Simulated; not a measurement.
# La2Ni4, r2SCAN with spin-orbit coupling: a self-consistent calculation at fixed positions

Program: an electronic-structure code (development build), plane waves with its own PAW datasets. The cell is a known structure type with other elements put in, then strained and with its atoms displaced. It was generated, and needn't be a real material.

## Input

Lengths are in Å, energies in eV and positions fractional. Keys for the starting density, mixing and convergence are left out.

```yaml
crystal:
  lattice:
    - [0.003607, 3.758301, 3.618506]
    - [3.752136, 0.018343, 3.60377]
    - [3.808727, 3.800156, -0.038248]
  atoms:
    - { symbol: La, position: [0.012505, 0.984237, 0.022016] }
    - { symbol: La, position: [0.259888, 0.237227, 0.2547] }
    - { symbol: Ni, position: [0.616654, 0.633613, 0.627942] }
    - { symbol: Ni, position: [0.12591, 0.635497, 0.636233] }
    - { symbol: Ni, position: [0.64, 0.620326, 0.115349] }
    - { symbol: Ni, position: [0.634343, 0.111334, 0.631176] }
kpoints:
  mp_grid: { grid: [4, 4, 4], shift: [0.5, 0.0, 0.0] }
magnetization:
  noncollinear: true
  spin_orbit: true
scf:
  occupations: { method: fermi_dirac }
hamiltonian:
  pseudopotentials: { kind: paw_fr }
  xc: r2scan
basis:
  ecutwfc: 500
```

## Result

- Free energy: -35877.7528 eV per cell, -5979.6255 eV per atom (its zero depends on the PAW datasets)
- Energy extrapolated to zero smearing: -35877.6871 eV per cell
- Valence electrons: 94
- k-points at the start of the run: 32
- Spin: spinor wavefunctions, with every site's spin moment under 0.01 μB

Electrons near each atom are the smooth valence density's integral over a sphere (radii in Å: La 1.40, Ni 1.38). The spheres may overlap, only waves up to 11 Å⁻¹ are summed, and the values aren't ionic charges.

| Atom | Electrons |
|---|---|
| La 1 | 8.44 |
| La 2 | 8.44 |
| Ni 3 | 17.61 |
| Ni 4 | 17.61 |
| Ni 5 | 17.61 |
| Ni 6 | 17.61 |

Long-wave Fourier components of the smooth valence density, as its integral over the cell times exp(-iG·r), in electrons:

| h k l | d, Å | Re | Im |
|---|---|---|---|
| 0 0 1 | 4.353 | -13.8 | 16.8 |
| 1 1 1 | 4.293 | -17.0 | -14.8 |
| 1 0 0 | 4.290 | -14.9 | 16.1 |
| 0 1 0 | 4.267 | -13.2 | 18.3 |
| 0 1 1 | 3.778 | -5.20 | -0.41 |
| 1 0 1 | 3.770 | 0.60 | -0.67 |
| 1 1 0 | 3.630 | -0.32 | 0.01 |
| 1 1 2 | 2.690 | 6.00 | -4.54 |
| 1 -1 0 | 2.647 | 6.09 | -0.14 |
| 1 0 -1 | 2.636 | 6.30 | 1.87 |
| 0 1 -1 | 2.623 | 6.07 | -0.53 |
| 2 1 1 | 2.607 | 5.97 | -1.47 |
| 1 2 1 | 2.599 | 5.71 | -2.14 |
| 0 1 2 | 2.290 | 19.5 | 16.7 |

This state isn't known to be the ground state.
